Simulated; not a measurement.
# LiBiAs6, PBE: a self-consistent calculation at fixed positions

Program: an electronic-structure code (development build), plane waves with its own PAW datasets. The cell is a known structure type with other elements put in, at an estimated volume. It was generated, and needn't be a real material.

## Input

Lengths are in Å, energies in eV and positions fractional. Keys for the starting density, mixing and convergence are left out.

```yaml
crystal:
  lattice:
    - [6.008023, 0.0, 0.0]
    - [-3.004011, 5.203103, 0.0]
    - [0.0, -3.468732, 5.407719]
  atoms:
    - { symbol: Li, position: [0.5, 0.0, 0.5] }
    - { symbol: Bi, position: [0.0, 0.0, 0.0] }
    - { symbol: As, position: [0.399, 0.214, 0.24] }
    - { symbol: As, position: [0.026, 0.425, 0.24] }
    - { symbol: As, position: [0.815, 0.841, 0.24] }
    - { symbol: As, position: [0.601, 0.786, 0.76] }
    - { symbol: As, position: [0.974, 0.575, 0.76] }
    - { symbol: As, position: [0.185, 0.159, 0.76] }
kpoints:
  mp_grid: { grid: [4, 4, 4], shift: [0.0, 0.0, 0.5] }
magnetization:
  spin_polarized: false
scf:
  occupations: { method: fermi_dirac }
  lower_state_search: "off"
hamiltonian:
  pseudopotentials: { kind: paw }
  xc: pbe
basis:
  ecutwfc: 420
```

## Result

- Free energy: -41719.0777 eV per cell, -5214.8847 eV per atom (its zero depends on the PAW datasets)
- Energy extrapolated to zero smearing: -41718.9738 eV per cell
- Valence electrons: 108
- k-points at the start of the run: 12
- Spin: not polarised

Electrons near each atom are the smooth valence density's integral over a sphere (radii in Å: Li 1.40, Bi 1.40, As 1.40). The spheres may overlap, only waves up to 11 Å⁻¹ are summed, and the values aren't ionic charges.

| Atom | Electrons |
|---|---|
| Li 1 | 2.64 |
| Bi 2 | 14.61 |
| As 3 | 14.22 |
| As 4 | 14.22 |
| As 5 | 14.22 |
| As 6 | 14.22 |
| As 7 | 14.22 |
| As 8 | 14.22 |

Long-wave Fourier components of the smooth valence density, as its integral over the cell times exp(-iG·r), in electrons:

| h k l | d, Å | Re | Im |
|---|---|---|---|
| 0 0 1 | 5.408 | 14.4 | 0.00 |
| 1 -1 0 | 4.955 | 23.7 | 0.00 |
| 0 1 -1 | 4.955 | 23.7 | 0.00 |
| 1 0 0 | 4.955 | 23.7 | 0.00 |
| 0 1 0 | 4.380 | 9.81 | 0.00 |
| 1 -1 1 | 4.380 | 9.81 | 0.00 |
| 1 0 -1 | 4.380 | 9.81 | 0.00 |
| 0 1 -2 | 3.199 | 14.3 | 0.00 |
| 1 0 1 | 3.199 | 14.3 | 0.00 |
| 1 -1 -1 | 3.199 | 14.3 | 0.00 |
| 1 1 -1 | 3.004 | -16.8 | 0.00 |
| 1 -2 1 | 3.004 | -16.8 | 0.00 |
| 2 -1 0 | 3.004 | -16.8 | 0.00 |
| 0 1 1 | 2.753 | -5.92 | 0.00 |

This state isn't known to be the ground state.
